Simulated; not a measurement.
# Hg6Sr2, r2SCAN with spin-orbit coupling: a self-consistent calculation at fixed positions

Program: an electronic-structure code (development build), plane waves with its own PAW datasets. The cell is a known structure type with other elements put in, at an estimated volume. It was generated, and needn't be a real material.

## Input

Lengths are in Å, energies in eV and positions fractional. Keys for the starting density, mixing and convergence are left out.

```yaml
crystal:
  lattice:
    - [6.553092, 0.0, 0.0]
    - [-3.276546, 5.675148, 0.0]
    - [0.0, 0.0, 4.899642]
  atoms:
    - { symbol: Hg, position: [0.833, 0.666, 0.25] }
    - { symbol: Hg, position: [0.167, 0.833, 0.75] }
    - { symbol: Hg, position: [0.334, 0.167, 0.25] }
    - { symbol: Hg, position: [0.167, 0.334, 0.75] }
    - { symbol: Hg, position: [0.833, 0.167, 0.25] }
    - { symbol: Hg, position: [0.666, 0.833, 0.75] }
    - { symbol: Sr, position: [0.3333, 0.6667, 0.25] }
    - { symbol: Sr, position: [0.6666, 0.3333, 0.75] }
kpoints:
  mp_grid: { grid: [3, 3, 4], shift: [0.0, 0.0, 0.5] }
magnetization:
  noncollinear: true
  spin_orbit: true
scf:
  occupations: { method: methfessel_paxton, width: 0.0722 }
hamiltonian:
  pseudopotentials: { kind: paw_fr }
  xc: r2scan
basis:
  ecutwfc: 500
```

## Result

- Free energy: -89922.0049 eV per cell, -11240.2506 eV per atom (its zero depends on the PAW datasets)
- Energy extrapolated to zero smearing: -89922.0045 eV per cell
- Valence electrons: 140
- k-points at the start of the run: 8
- Spin: spinor wavefunctions, with every site's spin moment under 0.01 μB

Electrons near each atom are the smooth valence density's integral over a sphere (radii in Å: Hg 1.40, Sr 1.40). The spheres may overlap, only waves up to 11 Å⁻¹ are summed, and the values aren't ionic charges.

| Atom | Electrons |
|---|---|
| Hg 1 | 18.68 |
| Hg 2 | 18.68 |
| Hg 3 | 18.68 |
| Hg 4 | 18.68 |
| Hg 5 | 18.68 |
| Hg 6 | 18.68 |
| Sr 7 | 8.16 |
| Sr 8 | 8.16 |

Long-wave Fourier components of the smooth valence density, as its integral over the cell times exp(-iG·r), in electrons:

| h k l | d, Å | Re | Im |
|---|---|---|---|
| 0 1 0 | 5.675 | 9.35 | 0.00 |
| 1 0 0 | 5.675 | 9.35 | 0.00 |
| 1 -1 0 | 5.675 | 9.35 | 0.00 |
| 0 1 1 | 3.709 | -15.4 | 0.00 |
| 0 1 -1 | 3.709 | 15.4 | 0.00 |
| 1 0 1 | 3.709 | 15.4 | 0.00 |
| 1 0 -1 | 3.709 | -15.4 | 0.00 |
| 1 -1 1 | 3.709 | -15.4 | 0.00 |
| 1 -1 -1 | 3.709 | 15.4 | 0.00 |
| 1 1 0 | 3.276 | -16.6 | 0.00 |
| 1 -2 0 | 3.276 | -16.6 | 0.00 |
| 2 -1 0 | 3.276 | -16.6 | 0.01 |
| 0 2 0 | 2.838 | -40.0 | 0.00 |
| 2 0 0 | 2.838 | -40.0 | 0.00 |

This state isn't known to be the ground state.
